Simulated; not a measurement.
# NdSi2Mn2, PBE: a self-consistent calculation at fixed positions

Program: an electronic-structure code (development build), plane waves with its own PAW datasets. The cell is a known structure type with other elements put in, then strained and with its atoms displaced. It was generated, and needn't be a real material.

## Input

Lengths are in Å, energies in eV and positions fractional. Keys for the starting density, mixing and convergence are left out.

```yaml
crystal:
  lattice:
    - [0.06719, 3.876367, 0.042072]
    - [4.001688, 0.06719, -0.219283]
    - [2.320553, 1.916884, -5.023464]
  atoms:
    - { symbol: Nd, position: [0.994863, 0.02631, 0.021941] }
    - { symbol: Si, position: [0.357775, 0.382412, 0.237949] }
    - { symbol: Si, position: [0.60086, 0.622974, 0.786949] }
    - { symbol: Mn, position: [0.753457, 0.227021, 0.512218] }
    - { symbol: Mn, position: [0.27606, 0.775719, 0.498459] }
kpoints:
  mp_grid: { grid: [5, 5, 4], shift: [0.5, 0.5, 0.5] }
magnetization:
  spin_polarized: false
scf:
  occupations: { method: fermi_dirac }
  lower_state_search: "off"
hamiltonian:
  pseudopotentials: { kind: paw }
  xc: pbe
basis:
  ecutwfc: 420
```

## Result

- Free energy: -16400.2130 eV per cell, -3280.0426 eV per atom (its zero depends on the PAW datasets)
- Energy extrapolated to zero smearing: -16399.9177 eV per cell
- Valence electrons: 52
- k-points at the start of the run: 50
- Spin: not polarised

Electrons near each atom are the smooth valence density's integral over a sphere (radii in Å: Nd 1.40, Si 1.40, Mn 1.40). The spheres may overlap, only waves up to 11 Å⁻¹ are summed, and the values aren't ionic charges.

| Atom | Electrons |
|---|---|
| Nd 1 | 11.69 |
| Si 2 | 4.09 |
| Si 3 | 4.02 |
| Mn 4 | 14.91 |
| Mn 5 | 14.92 |

Long-wave Fourier components of the smooth valence density, as its integral over the cell times exp(-iG·r), in electrons:

| h k l | d, Å | Re | Im |
|---|---|---|---|
| 0 0 1 | 4.911 | -15.0 | -0.61 |
| 0 1 1 | 3.843 | 2.53 | -2.18 |
| 1 0 0 | 3.635 | 4.00 | 0.08 |
| 1 0 1 | 3.573 | 5.92 | -1.08 |
| 0 1 0 | 3.552 | 8.98 | -1.32 |
| 1 1 1 | 2.828 | -11.9 | 1.14 |
| 1 -1 0 | 2.727 | -12.3 | 3.03 |
| 0 1 2 | 2.682 | 7.11 | -2.61 |
| 1 0 -1 | 2.532 | 7.76 | 0.91 |
| 1 1 2 | 2.519 | 22.9 | -5.07 |
| 1 -1 -1 | 2.487 | 23.0 | 0.70 |
| 1 0 2 | 2.470 | 5.46 | -1.20 |
| 0 0 2 | 2.455 | 21.4 | -2.34 |
| 0 1 -1 | 2.399 | 1.60 | -0.19 |

This state isn't known to be the ground state.
